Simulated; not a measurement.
# Eu2P4Mn4, PBE: a self-consistent calculation at fixed positions

Program: an electronic-structure code (development build), plane waves with its own PAW datasets. The cell matches entry 1525183 of the Crystallography Open Database, at 0.964 times its volume per atom.

## Input

Lengths are in Å, energies in eV and positions fractional. Keys for the starting density, mixing and convergence are left out.

```yaml
crystal:
  lattice:
    - [4.09246914, 0.0, 6.94820853]
    - [-2.04623457, 3.54417903, 0.0]
    - [4.09246914, 0.0, -6.94820853]
  atoms:
    - { symbol: Eu, position: [0.0, 0.0, 0.0], spin: 7.0 }
    - { symbol: Eu, position: [0.5, 0.0, 0.5], spin: 7.0 }
    - { symbol: P, position: [0.29665, 0.6667, 0.03665] }
    - { symbol: P, position: [0.79665, 0.6667, 0.53665] }
    - { symbol: P, position: [0.20335, 0.3333, 0.46335] }
    - { symbol: P, position: [0.70335, 0.3333, 0.96335] }
    - { symbol: Mn, position: [0.47665, 0.6667, 0.85665], spin: 4.5 }
    - { symbol: Mn, position: [0.97665, 0.6667, 0.35665], spin: 4.5 }
    - { symbol: Mn, position: [0.02335, 0.3333, 0.64335], spin: 4.5 }
    - { symbol: Mn, position: [0.52335, 0.3333, 0.14335], spin: 4.5 }
kpoints:
  mp_grid: { grid: [3, 5, 3], shift: [0.0, 0.5, 0.0] }
magnetization:
  spin_polarized: true
scf:
  occupations: { method: fermi_dirac }
hamiltonian:
  pseudopotentials: { kind: paw }
  xc: pbe
basis:
  ecutwfc: 420
```

## Result

- Free energy: -36158.3593 eV per cell, -3615.8359 eV per atom (its zero depends on the PAW datasets)
- Energy extrapolated to zero smearing: -36158.2208 eV per cell
- Valence electrons: 114
- k-points at the start of the run: 23 (the crystal's symmetry wasn't imposed)
- Spin: collinear
- Total spin moment of the cell: about 13.6 μB

Electrons near each atom are the smooth valence density's integral over a sphere (radii in Å: Eu 1.40, P 1.39, Mn 1.40). The spheres may overlap, only waves up to 11 Å⁻¹ are summed, and the values aren't ionic charges. The spin moments are the program's own, from other spheres that don't overlap.

| Atom | Electrons | Spin moment, μB |
|---|---|---|
| Eu 1 | 14.80 | 6.61 |
| Eu 2 | 14.80 | 6.61 |
| P 3 | 4.68 | -0.03 |
| P 4 | 4.68 | -0.03 |
| P 5 | 4.67 | -0.02 |
| P 6 | 4.67 | -0.02 |
| Mn 7 | 14.24 | -3.52 |
| Mn 8 | 14.24 | -3.52 |
| Mn 9 | 14.24 | 3.52 |
| Mn 10 | 14.24 | 3.52 |

Long-wave Fourier components of the smooth valence density, as its integral over the cell times exp(-iG·r), in electrons:

| h k l | d, Å | Re | Im |
|---|---|---|---|
| 1 0 -1 | 6.948 | -11.5 | 0.03 |
| 1 0 1 | 3.544 | -5.48 | -0.02 |
| 1 -1 1 | 3.544 | -5.51 | 0.02 |
| 0 1 0 | 3.544 | -5.47 | 0.02 |
| 2 0 -2 | 3.474 | 15.2 | 0.01 |
| 0 0 2 | 3.157 | 17.7 | -0.01 |
| 0 1 -2 | 3.157 | 54.3 | 0.00 |
| 2 0 0 | 3.157 | 54.3 | 0.00 |
| 2 -1 0 | 3.157 | 17.7 | 0.02 |
| 1 1 -1 | 3.157 | 17.7 | 0.01 |
| 1 -1 -1 | 3.157 | 54.3 | 0.00 |
| 1 0 -3 | 2.481 | 47.9 | -0.02 |
| 1 1 -3 | 2.481 | -13.9 | 0.01 |
| 3 0 -1 | 2.481 | -13.9 | 0.01 |

This state isn't known to be the ground state.
